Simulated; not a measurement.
# As2La2, a composed functional: a self-consistent calculation at fixed positions

Program: an electronic-structure code (development build), plane waves with its own PAW datasets. The cell is strained, with displaced atoms. It was generated, and needn't be a real material.

## Input

Lengths are in Å, energies in eV and positions fractional. Keys for the starting density, mixing and convergence are left out.

```yaml
crystal:
  lattice:
    - [-2.984367, -0.003985, 2.989118]
    - [2.980262, 0.001478, 2.985013]
    - [0.005464, 5.960029, -0.002507]
  atoms:
    - { symbol: As, position: [0.050957, 0.034224, 0.056486] }
    - { symbol: As, position: [0.523981, 0.515307, 0.513715] }
    - { symbol: La, position: [0.004434, 0.045301, 0.542884] }
    - { symbol: La, position: [0.5354, 0.462866, 0.073328] }
kpoints:
  mp_grid: { grid: [4, 4, 3], shift: [0.0, 0.0, 0.0] }
magnetization:
  spin_polarized: false
scf:
  occupations: { method: tetrahedron }
  lower_state_search: "off"
hamiltonian:
  pseudopotentials: { kind: paw }
  xc: { exchange: r2scan, correlation: pbe }
basis:
  ecutwfc: 500
```

## Result

- Free energy: -22262.5468 eV per cell, -5565.6367 eV per atom (its zero depends on the PAW datasets)
- Valence electrons: 52
- k-points at the start of the run: 26
- Spin: not polarised

Electrons near each atom are the smooth valence density's integral over a sphere (radii in Å: As 1.40, La 1.40). The spheres may overlap, only waves up to 11 Å⁻¹ are summed, and the values aren't ionic charges.

| Atom | Electrons |
|---|---|
| As 1 | 14.41 |
| As 2 | 14.44 |
| La 3 | 8.23 |
| La 4 | 8.33 |

Long-wave Fourier components of the smooth valence density, as its integral over the cell times exp(-iG·r), in electrons:

| h k l | d, Å | Re | Im |
|---|---|---|---|
| 0 0 1 | 5.960 | -1.32 | -5.05 |
| 1 0 0 | 4.224 | -0.36 | -0.81 |
| 0 1 0 | 4.218 | -0.34 | -4.69 |
| 1 0 -1 | 3.449 | 12.6 | -2.71 |
| 0 1 1 | 3.444 | 11.2 | -4.28 |
| 1 0 1 | 3.443 | 10.9 | -4.98 |
| 0 1 -1 | 3.442 | 13.4 | -1.67 |
| 1 1 0 | 2.987 | 26.3 | -8.88 |
| 1 -1 0 | 2.982 | 27.6 | -2.36 |
| 0 0 2 | 2.980 | 23.4 | -13.4 |
| 1 1 -1 | 2.671 | -0.40 | 1.37 |
| 1 1 1 | 2.670 | -2.78 | -3.85 |
| 1 -1 -1 | 2.669 | 0.15 | 0.48 |
| 1 -1 1 | 2.665 | -2.10 | -5.25 |

This state isn't known to be the ground state.
